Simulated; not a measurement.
# AgPr, r2SCAN: a self-consistent calculation at fixed positions

Program: an electronic-structure code (development build), plane waves with its own PAW datasets. The cell is a known structure type with other elements put in, then strained and with its atoms displaced. It was generated, and needn't be a real material.

## Input

Lengths are in Å, energies in eV and positions fractional. Keys for the starting density, mixing and convergence are left out.

```yaml
crystal:
  lattice:
    - [3.792926, 0.04012, 0.010931]
    - [0.04012, 3.820618, 0.033454]
    - [0.010931, 0.033454, 3.850564]
  atoms:
    - { symbol: Ag, position: [0.004833, 0.010387, 0.008069] }
    - { symbol: Pr, position: [0.490192, 0.505884, 0.500062] }
kpoints:
  mp_grid: { grid: [5, 5, 5], shift: [0.5, 0.5, 0.0] }
magnetization:
  spin_polarized: false
scf:
  occupations: { method: fermi_dirac, width: 0.0126 }
  lower_state_search: standard
hamiltonian:
  pseudopotentials: { kind: paw }
  xc: r2scan
basis:
  ecutwfc: 500
```

## Result

- Free energy: -14551.3589 eV per cell, -7275.6795 eV per atom (its zero depends on the PAW datasets)
- Energy extrapolated to zero smearing: -14551.3556 eV per cell
- Valence electrons: 32
- k-points at the start of the run: 63
- Spin: not polarised

Electrons near each atom are the smooth valence density's integral over a sphere (radii in Å: Ag 1.40, Pr 1.40). The spheres may overlap, only waves up to 11 Å⁻¹ are summed, and the values aren't ionic charges.

| Atom | Electrons |
|---|---|
| Ag 1 | 18.08 |
| Pr 2 | 10.33 |

Long-wave Fourier components of the smooth valence density, as its integral over the cell times exp(-iG·r), in electrons:

| h k l | d, Å | Re | Im |
|---|---|---|---|
| 0 0 1 | 3.850 | 7.29 | -0.75 |
| 0 1 0 | 3.820 | 7.28 | -0.69 |
| 1 0 0 | 3.792 | 7.32 | -0.90 |
| 0 1 1 | 2.735 | 16.5 | -1.54 |
| 1 1 0 | 2.720 | 16.4 | -1.00 |
| 1 0 1 | 2.709 | 16.4 | -0.65 |
| 1 0 -1 | 2.694 | 16.3 | 0.53 |
| 0 1 -1 | 2.688 | 16.3 | -0.34 |
| 1 -1 0 | 2.663 | 16.1 | 0.86 |
| 1 1 1 | 2.239 | 5.99 | -1.48 |
| 1 1 -1 | 2.205 | 6.03 | -0.50 |
| 1 -1 -1 | 2.199 | 6.01 | 0.47 |
| 1 -1 1 | 2.182 | 6.02 | -0.47 |
| 0 0 2 | 1.925 | 9.99 | -0.80 |

This state isn't known to be the ground state.
